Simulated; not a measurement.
# CuO, r2SCANh: a self-consistent calculation at fixed positions

Program: an electronic-structure code (development build), plane waves with its own PAW datasets. The cell is a known structure type with other elements put in, at an estimated volume. It was generated, and needn't be a real material.

## Input

Lengths are in Å, energies in eV and positions fractional. Keys for the starting density, mixing and convergence are left out.

```yaml
crystal:
  lattice:
    - [0.0, 2.024889, 2.024889]
    - [2.024889, 0.0, 2.024889]
    - [2.024889, 2.024889, 0.0]
  atoms:
    - { symbol: Cu, position: [0.0, 0.0, 0.0], spin: 1.0 }
    - { symbol: O, position: [0.5, 0.5, 0.5] }
kpoints:
  mp_grid: { grid: [5, 5, 5], shift: [0, 0, 0] }
magnetization:
  spin_polarized: true
scf:
  occupations: { method: methfessel_paxton, width: 0.0546 }
hamiltonian:
  pseudopotentials: { kind: paw }
  xc: r2scanh
basis:
  ecutwfc: 500
```

## Result

The hybrid ran on the mesh above. Its free energy and density were then corrected to a 8×8×8 mesh, by adding the change that an r2SCAN run showed between the two meshes.

- Free energy: -7197.0681 eV per cell, -3598.5341 eV per atom (its zero depends on the PAW datasets)
- Valence electrons: 25
- k-points at the start of the run: 10
- Spin: collinear
- Total spin moment of the cell: about 1.0 μB

Electrons near each atom are the smooth valence density's integral over a sphere (radii in Å: Cu 1.40, O 0.95). The spheres may overlap, only waves up to 11 Å⁻¹ are summed, and the values aren't ionic charges. The spin moments are the program's own, from other spheres that don't overlap.

| Atom | Electrons | Spin moment, μB |
|---|---|---|
| Cu 1 | 19.05 | 0.68 |
| O 2 | 5.83 | 0.33 |

Long-wave Fourier components of the smooth valence density, as its integral over the cell times exp(-iG·r), in electrons:

| h k l | d, Å | Re | Im |
|---|---|---|---|
| 0 0 1 | 2.338 | 9.08 | 0.00 |
| 0 1 0 | 2.338 | 9.08 | 0.00 |
| 1 0 0 | 2.338 | 9.08 | 0.00 |
| 1 1 1 | 2.338 | 9.08 | 0.00 |
| 0 1 1 | 2.025 | 14.6 | 0.00 |
| 1 0 1 | 2.025 | 14.6 | 0.00 |
| 1 1 0 | 2.025 | 14.6 | 0.00 |
| 0 1 -1 | 1.432 | 9.79 | 0.00 |
| 1 0 -1 | 1.432 | 9.79 | 0.00 |
| 1 1 2 | 1.432 | 9.79 | 0.00 |
| 1 2 1 | 1.432 | 9.79 | 0.00 |
| 1 -1 0 | 1.432 | 9.79 | 0.00 |
| 2 1 1 | 1.432 | 9.79 | 0.00 |
| 0 1 2 | 1.221 | 5.46 | 0.00 |

This state isn't known to be the ground state.
